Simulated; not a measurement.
# H3TbEu, r2SCAN: a self-consistent calculation at fixed positions

Program: an electronic-structure code (development build), plane waves with its own PAW datasets. The cell is a known structure type with other elements put in, at an estimated volume. It was generated, and needn't be a real material.

## Input

Lengths are in Å, energies in eV and positions fractional. Keys for the starting density, mixing and convergence are left out.

```yaml
crystal:
  lattice:
    - [4.105864, 0.0, 0.0]
    - [0.0, 4.105864, 0.0]
    - [0.0, 0.0, 4.105864]
  atoms:
    - { symbol: H, position: [0.5, 0.0, 0.0] }
    - { symbol: H, position: [0.0, 0.5, 0.0] }
    - { symbol: H, position: [0.0, 0.0, 0.5] }
    - { symbol: Tb, position: [0.0, 0.0, 0.0] }
    - { symbol: Eu, position: [0.5, 0.5, 0.5] }
kpoints:
  mp_grid: { grid: [5, 5, 5], shift: [0.0, 0.0, 0.0] }
magnetization:
  spin_polarized: false
scf:
  occupations: { method: fermi_dirac }
hamiltonian:
  pseudopotentials: { kind: paw }
  xc: r2scan
basis:
  ecutwfc: 500
```

## Result

- Free energy: -18773.5799 eV per cell, -3754.7160 eV per atom (its zero depends on the PAW datasets)
- Energy extrapolated to zero smearing: -18773.4390 eV per cell
- Valence electrons: 39
- k-points at the start of the run: 63 (the crystal's symmetry wasn't imposed)
- Spin: not polarised

Electrons near each atom are the smooth valence density's integral over a sphere (radii in Å: H 0.66, Tb 1.40, Eu 1.40). The spheres may overlap, only waves up to 11 Å⁻¹ are summed, and the values aren't ionic charges.

| Atom | Electrons |
|---|---|
| H 1 | 0.70 |
| H 2 | 0.70 |
| H 3 | 0.70 |
| Tb 4 | 17.06 |
| Eu 5 | 14.70 |

Long-wave Fourier components of the smooth valence density, as its integral over the cell times exp(-iG·r), in electrons:

| h k l | d, Å | Re | Im |
|---|---|---|---|
| 0 0 1 | 4.106 | 2.97 | 0.00 |
| 0 1 0 | 4.106 | 2.97 | 0.00 |
| 1 0 0 | 4.106 | 2.97 | 0.00 |
| 0 1 1 | 2.903 | 19.9 | 0.00 |
| 0 1 -1 | 2.903 | 19.9 | 0.00 |
| 1 0 1 | 2.903 | 19.9 | 0.00 |
| 1 0 -1 | 2.903 | 19.9 | 0.00 |
| 1 1 0 | 2.903 | 19.9 | 0.00 |
| 1 -1 0 | 2.903 | 19.9 | 0.00 |
| 1 1 1 | 2.370 | 0.03 | 0.00 |
| 1 1 -1 | 2.370 | 0.04 | 0.00 |
| 1 -1 1 | 2.370 | 0.03 | 0.00 |
| 1 -1 -1 | 2.370 | 0.03 | 0.00 |
| 0 0 2 | 2.053 | 15.9 | 0.00 |

This state isn't known to be the ground state.
